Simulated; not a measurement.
# Sb2Ca4, a composed functional: a self-consistent calculation at fixed positions

Program: an electronic-structure code (development build), plane waves with its own PAW datasets. The cell is strained, with displaced atoms. It was generated, and needn't be a real material.

## Input

Lengths are in Å, energies in eV and positions fractional. Keys for the starting density, mixing and convergence are left out.

```yaml
crystal:
  lattice:
    - [0.023605, 4.643228, -0.021576]
    - [4.725678, 0.023605, 0.000893]
    - [2.373082, 2.371117, -8.219107]
  atoms:
    - { symbol: Sb, position: [0.107986, 0.182217, 0.752638] }
    - { symbol: Ca, position: [0.570854, 0.656765, 0.714644] }
    - { symbol: Ca, position: [0.232085, 0.254856, 0.357162] }
    - { symbol: Ca, position: [0.531449, 0.99607, 0.978332] }
    - { symbol: Ca, position: [0.017054, 0.475099, 0.990482] }
    - { symbol: Sb, position: [0.822733, 0.832723, 0.309269] }
kpoints:
  mp_grid: { grid: [3, 3, 1], shift: [0, 0, 0] }
magnetization:
  spin_polarized: false
scf:
  occupations: { method: fermi_dirac, width: 0.0652 }
hamiltonian:
  pseudopotentials: { kind: paw }
  xc: { exchange: pbesol, correlation: pbesol, exx: { coeff: 0.351 } }
basis:
  ecutwfc: 420
```

## Result

The hybrid ran on the mesh above. Its free energy and density were then corrected to a 4×4×3 mesh, by adding the change that a PBEsol run showed between the two meshes.

- Free energy: -20108.5829 eV per cell, -3351.4305 eV per atom (its zero depends on the PAW datasets)
- Valence electrons: 70
- k-points at the start of the run: 5
- Spin: not polarised

Electrons near each atom are the smooth valence density's integral over a sphere (radii in Å: Sb 1.40, Ca 1.40). The spheres may overlap, only waves up to 11 Å⁻¹ are summed, and the values aren't ionic charges.

| Atom | Electrons |
|---|---|
| Sb 1 | 13.40 |
| Ca 2 | 8.44 |
| Ca 3 | 8.33 |
| Ca 4 | 8.53 |
| Ca 5 | 8.55 |
| Sb 6 | 13.20 |

Long-wave Fourier components of the smooth valence density, as its integral over the cell times exp(-iG·r), in electrons:

| h k l | d, Å | Re | Im |
|---|---|---|---|
| 0 0 1 | 8.209 | 5.54 | 4.37 |
| 0 1 0 | 4.542 | 6.37 | -2.69 |
| 0 1 1 | 4.541 | 7.54 | -5.53 |
| 1 0 1 | 4.479 | 7.51 | -2.81 |
| 1 0 0 | 4.457 | 8.44 | -0.26 |
| 0 0 2 | 4.104 | -13.4 | 14.5 |
| 0 1 -1 | 3.577 | -8.64 | 1.88 |
| 0 1 2 | 3.576 | -2.23 | 4.46 |
| 1 0 2 | 3.557 | -5.14 | 4.70 |
| 1 0 -1 | 3.524 | -7.93 | 3.27 |
| 1 1 1 | 3.329 | 15.9 | 6.19 |
| 1 -1 0 | 3.295 | 17.8 | 11.8 |
| 1 1 2 | 3.091 | -11.4 | -2.34 |
| 1 1 0 | 3.078 | -23.3 | -6.72 |

This state isn't known to be the ground state.
